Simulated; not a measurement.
# Pd3YbB, a composed functional: a self-consistent calculation at fixed positions

Program: an electronic-structure code (development build), plane waves with its own PAW datasets. The cell is a slab in vacuum. It was generated, and needn't be a real material.

## Input

Lengths are in Å, energies in eV and positions fractional. Keys for the starting density, mixing and convergence are left out.

```yaml
crystal:
  lattice:
    - [4.070573, 0.0, 0.0]
    - [0.077747, -4.123247, 0.0]
    - [0.0, 0.0, 12.810324]
  atoms:
    - { symbol: Pd, position: [0.996871, 0.493984, 0.238948], spin: 1.0 }
    - { symbol: Pd, position: [0.497837, 0.496878, 0.081246], spin: 1.0 }
    - { symbol: Pd, position: [0.476196, 0.012912, 0.235996], spin: 1.0 }
    - { symbol: Yb, position: [0.991914, 0.001369, 0.078781], spin: 1.0 }
    - { symbol: B, position: [0.489538, 0.498617, 0.24131], spin: 0.0 }
kpoints:
  mp_grid: { grid: [5, 5, 1], shift: [0.0, 0.0, 0.0] }
magnetization:
  spin_polarized: true
scf:
  occupations: { method: fermi_dirac }
hamiltonian:
  pseudopotentials: { kind: paw }
  xc: { exchange: rpbe, correlation: lyp }
basis:
  ecutwfc: 420
```

## Result

- Free energy: -34887.0580 eV per cell, -6977.4116 eV per atom (its zero depends on the PAW datasets)
- Energy extrapolated to zero smearing: -34886.9654 eV per cell
- Valence electrons: 81
- k-points at the start of the run: 13
- Spin: collinear, with every site's spin moment under 0.01 μB

Electrons near each atom are the smooth valence density's integral over a sphere (radii in Å: Pd 1.40, Yb 1.40, B 1.15). The spheres may overlap, only waves up to 11 Å⁻¹ are summed, and the values aren't ionic charges.

| Atom | Electrons |
|---|---|
| Pd 1 | 17.58 |
| Pd 2 | 17.49 |
| Pd 3 | 17.56 |
| Yb 4 | 22.14 |
| B 5 | 3.31 |

Long-wave Fourier components of the smooth valence density, as its integral over the cell times exp(-iG·r), in electrons:

| h k l | d, Å | Re | Im |
|---|---|---|---|
| 0 0 1 | 12.810 | 38.7 | -57.5 |
| 0 0 2 | 6.405 | -14.2 | -37.3 |
| 0 0 3 | 4.270 | -4.96 | -3.96 |
| 0 1 0 | 4.123 | 2.93 | -2.15 |
| 1 0 0 | 4.070 | 3.11 | -1.17 |
| 0 1 1 | 3.925 | 2.64 | -0.82 |
| 0 1 -1 | 3.925 | 6.39 | -0.22 |
| 1 0 1 | 3.879 | 2.47 | -0.03 |
| 1 0 -1 | 3.879 | 5.53 | 1.03 |
| 0 1 2 | 3.467 | 4.05 | -2.85 |
| 0 1 -2 | 3.467 | 5.26 | 5.49 |
| 1 0 2 | 3.435 | 4.59 | -1.10 |
| 1 0 -2 | 3.435 | 4.01 | 5.38 |
| 0 0 4 | 3.203 | 12.2 | -18.7 |

This state isn't known to be the ground state.
